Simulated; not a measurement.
# VF3K, ωPBEh: a self-consistent calculation at fixed positions

Program: an electronic-structure code (development build), plane waves with its own PAW datasets. The cell is strained, with displaced atoms. It was generated, and needn't be a real material.

## Input

Lengths are in Å, energies in eV and positions fractional. Keys for the starting density, mixing and convergence are left out.

```yaml
crystal:
  lattice:
    - [4.268623, -0.094215, -0.093363]
    - [-0.094215, 3.998026, 0.109628]
    - [-0.093363, 0.109628, 4.179254]
  atoms:
    - { symbol: V, position: [0.533242, 0.501869, 0.475656], spin: 2.0 }
    - { symbol: F, position: [0.50095, 0.508756, 0.010944] }
    - { symbol: F, position: [0.030548, 0.503072, 0.487247] }
    - { symbol: F, position: [0.553047, 0.03682, 0.490318] }
    - { symbol: K, position: [0.997945, 0.006545, 0.02306] }
kpoints:
  mp_grid: { grid: [3, 3, 3], shift: [0, 0, 0] }
magnetization:
  spin_polarized: true
scf:
  occupations: { method: fermi_dirac, width: 0.041 }
hamiltonian:
  pseudopotentials: { kind: paw }
  xc: wpbeh
basis:
  ecutwfc: 420
```

## Result

The hybrid ran on the mesh above. Its free energy and density were then corrected to a 4×5×4 mesh, by adding the change that a PBE run showed between the two meshes.

- Free energy: -6883.3860 eV per cell, -1376.6772 eV per atom (its zero depends on the PAW datasets)
- Valence electrons: 43
- k-points at the start of the run: 14
- Spin: collinear
- Total spin moment of the cell: about 3.0 μB

Electrons near each atom are the smooth valence density's integral over a sphere (radii in Å: V 1.40, F 0.96, K 1.40). The spheres may overlap, only waves up to 11 Å⁻¹ are summed, and the values aren't ionic charges. The spin moments are the program's own, from other spheres that don't overlap.

| Atom | Electrons | Spin moment, μB |
|---|---|---|
| V 1 | 12.52 | 2.06 |
| F 2 | 6.78 | 0.03 |
| F 3 | 6.76 | 0.02 |
| F 4 | 6.82 | 0.04 |
| K 5 | 7.83 | 0.00 |

Long-wave Fourier components of the smooth valence density, as its integral over the cell times exp(-iG·r), in electrons:

| h k l | d, Å | Re | Im |
|---|---|---|---|
| 1 0 0 | 4.262 | -9.48 | 3.08 |
| 0 0 1 | 4.172 | -9.83 | -3.78 |
| 0 1 0 | 3.991 | -9.95 | -1.10 |
| 1 0 -1 | 3.047 | 7.16 | -3.21 |
| 1 -1 0 | 2.979 | 7.78 | 0.43 |
| 0 1 1 | 2.962 | 7.74 | 2.22 |
| 1 0 1 | 2.920 | 7.49 | -1.56 |
| 1 1 0 | 2.852 | 8.27 | 1.79 |
| 0 1 -1 | 2.812 | 7.48 | 0.10 |
| 1 -1 -1 | 2.507 | 11.8 | 1.92 |
| 1 1 1 | 2.364 | 10.3 | -3.72 |
| 1 -1 1 | 2.349 | 10.9 | -0.76 |
| 1 1 -1 | 2.344 | 10.3 | -1.07 |
| 2 0 0 | 2.131 | 20.7 | -6.79 |

This state isn't known to be the ground state. A hybrid can settle in a wrong state on a partly filled d or f shell, so these values are doubtful.
